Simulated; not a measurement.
# Ca4Si6Ag2, r2SCAN: a self-consistent calculation at fixed positions

Program: an electronic-structure code (development build), plane waves with its own PAW datasets. The cell is strained, with displaced atoms. It was generated, and needn't be a real material.

## Input

Lengths are in Å, energies in eV and positions fractional. Keys for the starting density, mixing and convergence are left out.

```yaml
crystal:
  lattice:
    - [-4.260286, 7.219695, 0.161531]
    - [4.325373, 0.134653, 4.362576]
    - [4.36316, 7.279136, 0.187786]
  atoms:
    - { symbol: Ca, position: [0.261626, 0.510677, 0.741429] }
    - { symbol: Ca, position: [0.74563, 0.492901, 0.251354] }
    - { symbol: Ca, position: [0.243299, 0.486442, 0.256412] }
    - { symbol: Ca, position: [0.753651, 0.493102, 0.744452] }
    - { symbol: Si, position: [0.826928, 0.974882, 0.338617] }
    - { symbol: Si, position: [0.160085, 0.005347, 0.680983] }
    - { symbol: Si, position: [0.664283, 0.001845, 0.158767] }
    - { symbol: Si, position: [0.330718, 0.997116, 0.834297] }
    - { symbol: Si, position: [0.167443, 0.010188, 0.152772] }
    - { symbol: Si, position: [0.846186, 0.994005, 0.828983] }
    - { symbol: Ag, position: [0.669599, 0.99646, 0.658004] }
    - { symbol: Ag, position: [0.325533, 0.999092, 0.328619] }
kpoints:
  mp_grid: { grid: [3, 4, 3], shift: [0.5, 0.0, 0.0] }
magnetization:
  spin_polarized: false
scf:
  occupations: { method: fermi_dirac }
  lower_state_search: "off"
hamiltonian:
  pseudopotentials: { kind: paw }
  xc: r2scan
basis:
  ecutwfc: 500
```

## Result

- Free energy: -26334.6219 eV per cell, -2194.5518 eV per atom (its zero depends on the PAW datasets)
- Energy extrapolated to zero smearing: -26334.5821 eV per cell
- Valence electrons: 102
- k-points at the start of the run: 19
- Spin: not polarised

Electrons near each atom are the smooth valence density's integral over a sphere (radii in Å: Ca 1.40, Si 1.40, Ag 1.40). The spheres may overlap, only waves up to 11 Å⁻¹ are summed, and the values aren't ionic charges.

| Atom | Electrons |
|---|---|
| Ca 1 | 8.38 |
| Ca 2 | 8.38 |
| Ca 3 | 8.36 |
| Ca 4 | 8.37 |
| Si 5 | 3.37 |
| Si 6 | 3.44 |
| Si 7 | 3.30 |
| Si 8 | 3.39 |
| Si 9 | 3.42 |
| Si 10 | 3.41 |
| Ag 11 | 18.28 |
| Ag 12 | 18.26 |

Long-wave Fourier components of the smooth valence density, as its integral over the cell times exp(-iG·r), in electrons:

| h k l | d, Å | Re | Im |
|---|---|---|---|
| 1 0 1 | 7.243 | -14.5 | -1.16 |
| 0 1 1 | 5.743 | -14.1 | -0.79 |
| 1 0 0 | 5.674 | -13.0 | -0.27 |
| 0 0 1 | 5.577 | -14.9 | -0.34 |
| 1 -1 0 | 5.565 | -12.1 | -0.21 |
| 0 1 0 | 4.346 | 15.4 | -0.11 |
| 1 -1 -1 | 4.311 | 26.3 | -1.55 |
| 1 1 2 | 3.878 | 24.6 | 3.42 |
| 2 0 1 | 3.832 | 24.1 | 2.14 |
| 1 1 1 | 3.808 | -12.7 | 0.21 |
| 1 0 2 | 3.743 | 25.7 | 3.14 |
| 0 1 2 | 3.727 | 6.77 | -0.26 |
| 2 -1 1 | 3.717 | 25.5 | 1.40 |
| 2 -1 0 | 3.682 | 5.09 | -1.28 |

This state isn't known to be the ground state.
